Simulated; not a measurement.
# MnTa3O12K4, LDA: a self-consistent calculation at fixed positions

Program: an electronic-structure code (development build), plane waves with its own PAW datasets. The cell is a crystal's, with a point defect. It was generated, and needn't be a real material.

## Input

Lengths are in Å, energies in eV and positions fractional. Keys for the starting density, mixing and convergence are left out.

```yaml
crystal:
  lattice:
    - [3.9769525, 3.9769525, 0.0]
    - [-3.9769525, 3.9769525, 0.0]
    - [0.0, 0.0, 7.95390501]
  atoms:
    - { symbol: Mn, position: [0.0, 0.0, 0.0], spin: 4.0 }
    - { symbol: Ta, position: [0.0, 0.0, 0.5] }
    - { symbol: Ta, position: [0.5, 0.5, 0.0] }
    - { symbol: Ta, position: [0.5, 0.5, 0.5] }
    - { symbol: O, position: [0.257087218, 0.742912782, 0.0] }
    - { symbol: O, position: [0.25, 0.75, 0.5] }
    - { symbol: O, position: [0.742912782, 0.257087218, 0.0] }
    - { symbol: O, position: [0.75, 0.25, 0.5] }
    - { symbol: O, position: [0.257087218, 0.257087218, 0.0] }
    - { symbol: O, position: [0.25, 0.25, 0.5] }
    - { symbol: O, position: [0.742912782, 0.742912782, 0.0] }
    - { symbol: O, position: [0.75, 0.75, 0.5] }
    - { symbol: O, position: [0.0, 0.0, 0.257087218] }
    - { symbol: O, position: [0.0, 0.0, 0.742912782] }
    - { symbol: O, position: [0.5, 0.5, 0.25] }
    - { symbol: O, position: [0.5, 0.5, 0.75] }
    - { symbol: K, position: [0.5, 0.0, 0.25] }
    - { symbol: K, position: [0.5, 0.0, 0.75] }
    - { symbol: K, position: [0.0, 0.5, 0.25] }
    - { symbol: K, position: [0.0, 0.5, 0.75] }
kpoints:
  mp_grid: { grid: [3, 3, 3], shift: [0.0, 0.0, 0.0] }
magnetization:
  spin_polarized: true
scf:
  occupations: { method: gaussian, width: 0.0334 }
hamiltonian:
  pseudopotentials: { kind: paw }
  xc: lda
basis:
  ecutwfc: 420
total_charge: -2
```

## Result

- Free energy: -45537.0533 eV per cell, -2276.8527 eV per atom (its zero depends on the PAW datasets)
- Energy extrapolated to zero smearing: -45537.0529 eV per cell
- Valence electrons: 164
- k-points at the start of the run: 6
- Spin: collinear
- Total spin moment of the cell: about 3.8 μB

Electrons near each atom are the smooth valence density's integral over a sphere (radii in Å: Mn 1.40, Ta 1.40, O 0.95, K 1.40). The spheres may overlap, only waves up to 11 Å⁻¹ are summed, and the values aren't ionic charges. The spin moments are the program's own, from other spheres that don't overlap.

| Atom | Electrons | Spin moment, μB |
|---|---|---|
| Mn 1 | 14.74 | 3.12 |
| Ta 2 | 12.20 | 0.01 |
| Ta 3 | 12.36 | 0.02 |
| Ta 4 | 12.03 | 0.01 |
| O 5 | 5.72 | 0.02 |
| O 6 | 5.79 | 0.00 |
| O 7 | 5.72 | 0.02 |
| O 8 | 5.79 | 0.00 |
| O 9 | 5.72 | 0.02 |
| O 10 | 5.79 | 0.00 |
| O 11 | 5.72 | 0.02 |
| O 12 | 5.79 | 0.00 |
| O 13 | 5.71 | 0.02 |
| O 14 | 5.71 | 0.02 |
| O 15 | 5.79 | 0.00 |
| O 16 | 5.79 | 0.00 |
| K 17 | 7.97 | 0.00 |
| K 18 | 7.97 | 0.00 |
| K 19 | 7.97 | 0.00 |
| K 20 | 7.97 | 0.00 |

Long-wave Fourier components of the smooth valence density, as its integral over the cell times exp(-iG·r), in electrons:

| h k l | d, Å | Re | Im |
|---|---|---|---|
| 0 0 1 | 7.954 | 2.13 | 0.00 |
| 0 1 0 | 5.624 | 1.92 | 0.00 |
| 1 0 0 | 5.624 | 1.92 | 0.00 |
| 0 1 1 | 4.592 | 1.70 | 0.00 |
| 0 1 -1 | 4.592 | 1.70 | 0.00 |
| 1 0 1 | 4.592 | 1.70 | 0.00 |
| 1 0 -1 | 4.592 | 1.70 | 0.00 |
| 0 0 2 | 3.977 | 32.5 | 0.00 |
| 1 1 0 | 3.977 | 32.5 | 0.00 |
| 1 -1 0 | 3.977 | 32.5 | 0.00 |
| 1 1 1 | 3.557 | 3.10 | 0.00 |
| 1 1 -1 | 3.557 | 3.10 | 0.00 |
| 1 -1 1 | 3.557 | 3.10 | 0.00 |
| 1 -1 -1 | 3.557 | 3.10 | 0.00 |

This state isn't known to be the ground state.
